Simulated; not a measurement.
# Rb2Fe4S6, a composed functional: a self-consistent calculation at fixed positions

Program: an electronic-structure code (development build), plane waves with its own PAW datasets. The cell is a slab in vacuum. It was generated, and needn't be a real material.

## Input

Lengths are in Å, energies in eV and positions fractional. Keys for the starting density, mixing and convergence are left out.

```yaml
crystal:
  lattice:
    - [7.234733, 0.0, 0.0]
    - [-1.19841, -7.114142, 0.0]
    - [0.0, 0.0, 21.19961398]
  atoms:
    - { symbol: Rb, position: [0.340951, 0.655836, 0.52806319] }
    - { symbol: Rb, position: [0.642325, 0.309223, 0.40441705] }
    - { symbol: Fe, position: [0.856754, 0.814318, 0.5990493] }
    - { symbol: Fe, position: [0.161383, 0.138674, 0.46839115] }
    - { symbol: Fe, position: [0.138737, 0.112767, 0.59885632] }
    - { symbol: Fe, position: [0.840914, 0.851256, 0.4609253] }
    - { symbol: S, position: [0.899201, 0.106327, 0.53220252] }
    - { symbol: S, position: [0.112083, 0.883288, 0.4058955] }
    - { symbol: S, position: [0.849348, 0.588906, 0.53220743] }
    - { symbol: S, position: [0.172185, 0.382807, 0.4009507] }
    - { symbol: S, position: [0.613441, 0.818935, 0.40129823] }
    - { symbol: S, position: [0.389943, 0.154151, 0.53617341] }
kpoints:
  mp_grid: { grid: [3, 3, 1], shift: [0.5, 0.0, 0.0] }
magnetization:
  spin_polarized: false
scf:
  occupations: { method: gaussian, width: 0.0164 }
  lower_state_search: "off"
hamiltonian:
  pseudopotentials: { kind: paw }
  xc: { exchange: r2scan, correlation: pbesol }
efield:
  axis: 3
  dipole_correction: true
  amplitude: 0.193
basis:
  ecutwfc: 500
```

## Result

- Free energy: -29976.7139 eV per cell, -2498.0595 eV per atom (its zero depends on the PAW datasets)
- Energy extrapolated to zero smearing: -29976.7139 eV per cell
- Valence electrons: 118
- k-points at the start of the run: 5
- Spin: not polarised

Electrons near each atom are the smooth valence density's integral over a sphere (radii in Å: Rb 1.40, Fe 1.40, S 1.32). The spheres may overlap, only waves up to 11 Å⁻¹ are summed, and the values aren't ionic charges.

| Atom | Electrons |
|---|---|
| Rb 1 | 7.46 |
| Rb 2 | 7.45 |
| Fe 3 | 15.33 |
| Fe 4 | 15.88 |
| Fe 5 | 15.46 |
| Fe 6 | 15.85 |
| S 7 | 5.43 |
| S 8 | 5.23 |
| S 9 | 5.32 |
| S 10 | 5.15 |
| S 11 | 5.31 |
| S 12 | 5.39 |

Long-wave Fourier components of the smooth valence density, as its integral over the cell times exp(-iG·r), in electrons:

| h k l | d, Å | Re | Im |
|---|---|---|---|
| 0 0 1 | 21.200 | -105 | 1.40 |
| 0 0 2 | 10.600 | 70.0 | -1.98 |
| 1 0 0 | 7.134 | 31.7 | -1.07 |
| 0 1 0 | 7.114 | 33.4 | 3.88 |
| 0 0 3 | 7.066 | -28.2 | 0.77 |
| 1 0 1 | 6.762 | -26.7 | 9.78 |
| 1 0 -1 | 6.762 | -29.4 | -7.09 |
| 0 1 1 | 6.745 | -32.5 | 2.77 |
| 0 1 -1 | 6.745 | -26.7 | -9.48 |
| 1 0 2 | 5.918 | 16.0 | -14.4 |
| 1 0 -2 | 5.918 | 20.9 | 10.2 |
| 0 1 2 | 5.907 | 24.4 | -6.43 |
| 0 1 -2 | 5.907 | 15.3 | 10.4 |
| 1 -1 0 | 5.516 | 54.5 | -7.22 |

This state isn't known to be the ground state.
